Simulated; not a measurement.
# SrTiO3, a composed functional: a self-consistent calculation at fixed positions

Program: an electronic-structure code (development build), plane waves with its own PAW datasets. The cell is strained, with displaced atoms. It was generated, and needn't be a real material.

## Input

Lengths are in Å, energies in eV and positions fractional. Keys for the starting density, mixing and convergence are left out.

```yaml
crystal:
  lattice:
    - [3.86837, 0.01791, 0.004384]
    - [0.01791, 3.83872, 0.046083]
    - [0.004384, 0.046083, 3.767095]
  atoms:
    - { symbol: Sr, position: [0.490886, 0.50205, 0.517946], spin: 0.0 }
    - { symbol: Ti, position: [0.991127, 0.993097, 0.01362], spin: 1.0 }
    - { symbol: O, position: [0.534589, 0.002521, 0.999936], spin: 0.0 }
    - { symbol: O, position: [0.022761, 0.478489, 0.987492], spin: 0.0 }
    - { symbol: O, position: [0.014779, 0.005067, 0.504959], spin: 0.0 }
kpoints:
  mp_grid: { grid: [3, 3, 3], shift: [0, 0, 0] }
magnetization:
  spin_polarized: true
scf:
  occupations: { method: fermi_dirac }
hamiltonian:
  pseudopotentials: { kind: paw }
  xc:
    exchange: pbe
    correlation: pbe
    exx: { coeff: 0.14, omega: 0.292 }
basis:
  ecutwfc: 420
```

## Result

The hybrid ran on the mesh above. Its free energy and density were then corrected to a 5×5×5 mesh, by adding the change that a PBE run showed between the two meshes.

- Free energy: -7754.9656 eV per cell, -1550.9931 eV per atom (its zero depends on the PAW datasets)
- Valence electrons: 40
- k-points at the start of the run: 14
- Spin: collinear, with every site's spin moment under 0.01 μB

Electrons near each atom are the smooth valence density's integral over a sphere (radii in Å: Sr 1.40, Ti 1.40, O 0.95). The spheres may overlap, only waves up to 11 Å⁻¹ are summed, and the values aren't ionic charges.

| Atom | Electrons |
|---|---|
| Sr 1 | 8.11 |
| Ti 2 | 12.66 |
| O 3 | 5.83 |
| O 4 | 5.81 |
| O 5 | 5.83 |

Long-wave Fourier components of the smooth valence density, as its integral over the cell times exp(-iG·r), in electrons:

| h k l | d, Å | Re | Im |
|---|---|---|---|
| 1 0 0 | 3.868 | 7.66 | 0.04 |
| 0 1 0 | 3.838 | 7.61 | -0.51 |
| 0 0 1 | 3.766 | 7.54 | 0.51 |
| 1 1 0 | 2.737 | 6.54 | 1.35 |
| 0 1 1 | 2.721 | 6.50 | -1.51 |
| 1 -1 0 | 2.712 | 6.66 | 2.16 |
| 1 0 1 | 2.701 | 6.51 | 0.76 |
| 1 0 -1 | 2.696 | 6.26 | 1.89 |
| 0 1 -1 | 2.656 | 6.18 | 0.93 |
| 1 1 1 | 2.234 | -7.97 | 1.40 |
| 1 -1 -1 | 2.217 | -7.70 | 2.07 |
| 1 1 -1 | 2.195 | -7.82 | 1.99 |
| 1 -1 1 | 2.185 | -7.68 | 1.44 |
| 2 0 0 | 1.934 | 14.9 | -1.90 |

This state isn't known to be the ground state.
